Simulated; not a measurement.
# AgBiSe2, B3LYP: a self-consistent calculation at fixed positions

Program: an electronic-structure code (development build), plane waves with its own PAW datasets. The cell is strained, with displaced atoms. It was generated, and needn't be a real material.

## Input

Lengths are in Å, energies in eV and positions fractional. Keys for the starting density, mixing and convergence are left out.

```yaml
crystal:
  lattice:
    - [1.218625, -3.886138, -0.016404]
    - [0.020714, 2.122202, -3.492467]
    - [5.660688, 3.870724, -0.03406]
  atoms:
    - { symbol: Ag, position: [0.02981, 0.041986, 0.992136] }
    - { symbol: Bi, position: [0.449715, 0.488465, 0.486071] }
    - { symbol: Se, position: [0.247514, 0.743231, 0.782812] }
    - { symbol: Se, position: [0.736432, 0.285501, 0.214382] }
kpoints:
  mp_grid: { grid: [3, 3, 2], shift: [0, 0, 0] }
magnetization:
  spin_polarized: false
scf:
  occupations: { method: gaussian, width: 0.0769 }
hamiltonian:
  pseudopotentials: { kind: paw }
  xc: b3lyp
basis:
  ecutwfc: 420
```

## Result

The hybrid ran on the mesh above. Its free energy and density were then corrected to a 5×5×3 mesh, by adding the change that a BLYP run showed between the two meshes.

- Free energy: -30974.6393 eV per cell, -7743.6598 eV per atom (its zero depends on the PAW datasets)
- Valence electrons: 66
- k-points at the start of the run: 10
- Spin: not polarised

Electrons near each atom are the smooth valence density's integral over a sphere (radii in Å: Ag 1.40, Bi 1.40, Se 1.40). The spheres may overlap, only waves up to 11 Å⁻¹ are summed, and the values aren't ionic charges.

| Atom | Electrons |
|---|---|
| Ag 1 | 18.08 |
| Bi 2 | 12.64 |
| Se 3 | 15.06 |
| Se 4 | 15.07 |

Long-wave Fourier components of the smooth valence density, as the integral over the cell of the density times exp(-iG·r), in electrons:

| h k l | d, Å | Re | Im |
|---|---|---|---|
| 0 0 1 | 6.440 | 10.8 | -0.17 |
| 0 1 0 | 3.496 | 1.31 | -3.98 |
| 1 0 0 | 3.496 | 4.28 | -5.41 |
| 1 -1 -1 | 3.466 | 3.90 | -1.16 |
| 0 1 1 | 3.352 | -1.26 | 0.38 |
| 1 0 -1 | 3.322 | -1.23 | -2.17 |
| 1 -1 0 | 3.308 | -0.78 | -0.09 |
| 0 0 2 | 3.220 | 0.71 | 2.42 |
| 1 0 1 | 2.871 | 39.5 | 2.45 |
| 0 1 -1 | 2.853 | 38.8 | -5.85 |
| 1 -1 -2 | 2.847 | 39.8 | 2.73 |
| 0 1 2 | 2.631 | -1.03 | -3.11 |
| 1 0 -2 | 2.603 | -3.27 | -4.38 |
| 1 -1 1 | 2.601 | -2.29 | -1.83 |

This state isn't known to be the ground state.
